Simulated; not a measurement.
# ScAu, PBE: a self-consistent calculation at fixed positions

Program: an electronic-structure code (development build), plane waves with its own PAW datasets. The cell matches entry 1510291 of the Crystallography Open Database, at 0.980 times its volume per atom.

## Input

Lengths are in Å, energies in eV and positions fractional. Keys for the starting density, mixing and convergence are left out.

```yaml
crystal:
  lattice:
    - [3.346989, 0.0, 0.0]
    - [0.0, 3.346989, 0.0]
    - [0.0, 0.0, 3.346989]
  atoms:
    - { symbol: Sc, position: [0.5, 0.5, 0.5] }
    - { symbol: Au, position: [0.0, 0.0, 0.0] }
kpoints:
  mp_grid: { grid: [5, 5, 5], shift: [0.5, 0.5, 0.5] }
magnetization:
  spin_polarized: false
scf:
  occupations: { method: fermi_dirac }
  lower_state_search: "off"
hamiltonian:
  pseudopotentials: { kind: paw }
  xc: pbe
basis:
  ecutwfc: 420
```

## Result

- Free energy: -15286.6959 eV per cell, -7643.3480 eV per atom (its zero depends on the PAW datasets)
- Energy extrapolated to zero smearing: -15286.6530 eV per cell
- Valence electrons: 30
- k-points at the start of the run: 10
- Spin: not polarised

Electrons near each atom are the smooth valence density's integral over a sphere (radii in Å: Sc 1.40, Au 1.40). The spheres may overlap, only waves up to 11 Å⁻¹ are summed, and the values aren't ionic charges.

| Atom | Electrons |
|---|---|
| Sc 1 | 9.58 |
| Au 2 | 17.97 |

Long-wave Fourier components of the smooth valence density, as its integral over the cell times exp(-iG·r), in electrons:

| h k l | d, Å | Re | Im |
|---|---|---|---|
| 0 0 1 | 3.347 | 5.94 | 0.00 |
| 0 1 0 | 3.347 | 5.94 | 0.00 |
| 1 0 0 | 3.347 | 5.94 | 0.00 |
| 0 1 1 | 2.367 | 14.0 | 0.00 |
| 0 1 -1 | 2.367 | 14.0 | 0.00 |
| 1 0 1 | 2.367 | 14.0 | 0.00 |
| 1 0 -1 | 2.367 | 14.0 | 0.00 |
| 1 1 0 | 2.367 | 14.0 | 0.00 |
| 1 -1 0 | 2.367 | 14.0 | 0.00 |
| 1 1 1 | 1.932 | 2.62 | 0.00 |
| 1 1 -1 | 1.932 | 2.62 | 0.00 |
| 1 -1 1 | 1.932 | 2.62 | 0.00 |
| 1 -1 -1 | 1.932 | 2.62 | 0.00 |
| 0 0 2 | 1.673 | 7.96 | 0.00 |

This state isn't known to be the ground state.
